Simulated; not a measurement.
# Cs2Eu2Be6, PBE +U: a self-consistent calculation at fixed positions

Program: an electronic-structure code (development build), plane waves with its own PAW datasets. The cell is a known structure type with other elements put in, at an estimated volume. It was generated, and needn't be a real material.

## Input

Lengths are in Å, energies in eV and positions fractional. Keys for the starting density, mixing and convergence are left out.

```yaml
crystal:
  lattice:
    - [9.5892915, 0.0, 0.0]
    - [0.0, 4.79464575, 0.0]
    - [0.0, 0.0, 4.82124546]
  atoms:
    - { symbol: Cs, position: [0.0, 0.0, 0.0] }
    - { symbol: Cs, position: [0.5, 0.0, 0.0] }
    - { symbol: Eu, position: [0.25, 0.5, 0.512] }
    - { symbol: Eu, position: [0.75, 0.5, 0.512] }
    - { symbol: Be, position: [0.25, 0.5, 0.974] }
    - { symbol: Be, position: [0.75, 0.5, 0.974] }
    - { symbol: Be, position: [0.0, 0.5, 0.5] }
    - { symbol: Be, position: [0.5, 0.5, 0.5] }
    - { symbol: Be, position: [0.25, 0.0, 0.5] }
    - { symbol: Be, position: [0.75, 0.0, 0.5] }
  symmetry: { detect: false, time_reversal: true }
kpoints:
  mp_grid: { grid: [2, 4, 4], shift: [0.5, 0.0, 0.5] }
magnetization:
  spin_polarized: true
scf:
  occupations: { method: cold, width: 0.0359 }
  lower_state_search: "off"
hamiltonian:
  pseudopotentials: { kind: paw }
  xc: pbe
  hubbard:
    projectors: all-electron-ortho-atomic
    sites: [{ species: Eu, l: f, u_eff: 5.79 }]
basis:
  ecutwfc: 420
```

## Result

- Free energy: -29409.7209 eV per cell, -2940.9721 eV per atom (its zero depends on the PAW datasets)
- Energy extrapolated to zero smearing: -29409.7201 eV per cell
- Valence electrons: 64
- k-points at the start of the run: 16
- Spin: collinear
- Total spin moment of the cell: about 17.1 μB

Electrons near each atom are the smooth valence density's integral over a sphere (radii in Å: Cs 1.40, Eu 1.40, Be 1.31). The spheres may overlap, only waves up to 11 Å⁻¹ are summed, and the values aren't ionic charges. The spin moments are the program's own, from other spheres that don't overlap.

| Atom | Electrons | Spin moment, μB |
|---|---|---|
| Cs 1 | 6.73 | 0.08 |
| Cs 2 | 6.73 | 0.08 |
| Eu 3 | 15.44 | 6.58 |
| Eu 4 | 15.44 | 6.58 |
| Be 5 | 1.70 | 0.13 |
| Be 6 | 1.70 | 0.13 |
| Be 7 | 1.65 | 0.14 |
| Be 8 | 1.65 | 0.14 |
| Be 9 | 1.68 | 0.20 |
| Be 10 | 1.68 | 0.20 |

Long-wave Fourier components of the smooth valence density, as its integral over the cell times exp(-iG·r), in electrons:

| h k l | d, Å | Re | Im |
|---|---|---|---|
| 0 0 1 | 4.821 | -17.6 | 2.43 |
| 0 1 0 | 4.795 | -17.6 | 0.00 |
| 2 0 0 | 4.795 | -17.7 | 0.00 |
| 0 1 1 | 3.400 | 27.6 | -1.86 |
| 0 1 -1 | 3.400 | 27.6 | 1.86 |
| 2 0 1 | 3.400 | 27.7 | -1.86 |
| 2 0 -1 | 3.400 | 27.7 | 1.86 |
| 2 1 0 | 3.390 | 27.6 | 0.00 |
| 2 -1 0 | 3.390 | 27.6 | 0.00 |
| 2 1 1 | 2.773 | -10.8 | 1.45 |
| 2 1 -1 | 2.773 | -10.8 | -1.45 |
| 2 -1 1 | 2.773 | -10.8 | 1.45 |
| 2 -1 -1 | 2.773 | -10.8 | -1.45 |
| 0 0 2 | 2.411 | 19.9 | -2.31 |

This state isn't known to be the ground state.
